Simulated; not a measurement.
# Nb2MnBa3O9, a composed functional: a self-consistent calculation at fixed positions

Program: an electronic-structure code (development build), plane waves with its own PAW datasets. The cell is a slab in vacuum. It was generated, and needn't be a real material.

## Input

Lengths are in Å, energies in eV and positions fractional. Keys for the starting density, mixing and convergence are left out.

```yaml
crystal:
  lattice:
    - [6.026308, 0.0, 0.0]
    - [3.189294, -4.982817, 0.0]
    - [0.0, 0.0, 18.083526]
  atoms:
    - { symbol: Nb, position: [0.372537, 0.415099, 0.301312] }
    - { symbol: Nb, position: [0.686713, 0.715152, 0.159639] }
    - { symbol: Mn, position: [0.007418, 0.014559, 0.032756] }
    - { symbol: Ba, position: [0.029759, 0.061198, 0.226295] }
    - { symbol: Ba, position: [0.340005, 0.356793, 0.099708] }
    - { symbol: Ba, position: [0.696595, 0.766028, 0.360954] }
    - { symbol: O, position: [0.53005, 0.578835, 0.229729] }
    - { symbol: O, position: [0.530762, 0.054913, 0.228043] }
    - { symbol: O, position: [0.028088, 0.560987, 0.232956] }
    - { symbol: O, position: [0.215478, 0.257109, 0.35825] }
    - { symbol: O, position: [0.206976, 0.744585, 0.356083] }
    - { symbol: O, position: [0.6925, 0.268479, 0.355209] }
    - { symbol: O, position: [0.85145, 0.372443, 0.100214] }
    - { symbol: O, position: [0.849023, 0.858847, 0.10242] }
    - { symbol: O, position: [0.345638, 0.859626, 0.104841] }
kpoints:
  mp_grid: { grid: [4, 4, 1], shift: [0.0, 0.5, 0.0] }
magnetization:
  spin_polarized: false
scf:
  occupations: { method: fermi_dirac }
  lower_state_search: "off"
hamiltonian:
  pseudopotentials: { kind: paw }
  xc: { exchange: rpw86, correlation: lyp }
basis:
  ecutwfc: 420
```

## Result

- Free energy: -36284.3444 eV per cell, -2418.9563 eV per atom (its zero depends on the PAW datasets)
- Energy extrapolated to zero smearing: -36284.1343 eV per cell
- Valence electrons: 125
- k-points at the start of the run: 8
- Spin: not polarised

Electrons near each atom are the smooth valence density's integral over a sphere (radii in Å: Nb 1.40, Mn 1.40, Ba 1.40, O 0.95). The spheres may overlap, only waves up to 11 Å⁻¹ are summed, and the values aren't ionic charges.

| Atom | Electrons |
|---|---|
| Nb 1 | 11.94 |
| Nb 2 | 11.80 |
| Mn 3 | 14.08 |
| Ba 4 | 7.39 |
| Ba 5 | 7.34 |
| Ba 6 | 7.31 |
| O 7 | 5.76 |
| O 8 | 5.70 |
| O 9 | 5.69 |
| O 10 | 5.61 |
| O 11 | 5.62 |
| O 12 | 5.64 |
| O 13 | 5.65 |
| O 14 | 5.72 |
| O 15 | 5.66 |

Long-wave Fourier components of the smooth valence density, as its integral over the cell times exp(-iG·r), in electrons:

| h k l | d, Å | Re | Im |
|---|---|---|---|
| 0 0 1 | 18.084 | 25.6 | -91.0 |
| 0 0 2 | 9.042 | -24.8 | -15.5 |
| 0 0 3 | 6.028 | 13.4 | -14.7 |
| 1 1 0 | 5.237 | 5.31 | 1.96 |
| 1 0 0 | 5.076 | 1.88 | 0.69 |
| 1 1 1 | 5.030 | 10.9 | -5.01 |
| 1 1 -1 | 5.030 | 4.02 | -10.8 |
| 0 1 0 | 4.983 | 2.27 | 4.12 |
| 1 0 1 | 4.887 | 13.8 | 12.6 |
| 1 0 -1 | 4.887 | 13.1 | -1.46 |
| 0 1 1 | 4.804 | 17.6 | 11.3 |
| 0 1 -1 | 4.804 | 9.98 | -1.86 |
| 1 1 2 | 4.532 | 0.49 | -2.55 |
| 1 1 -2 | 4.532 | 24.0 | -8.87 |

This state isn't known to be the ground state.
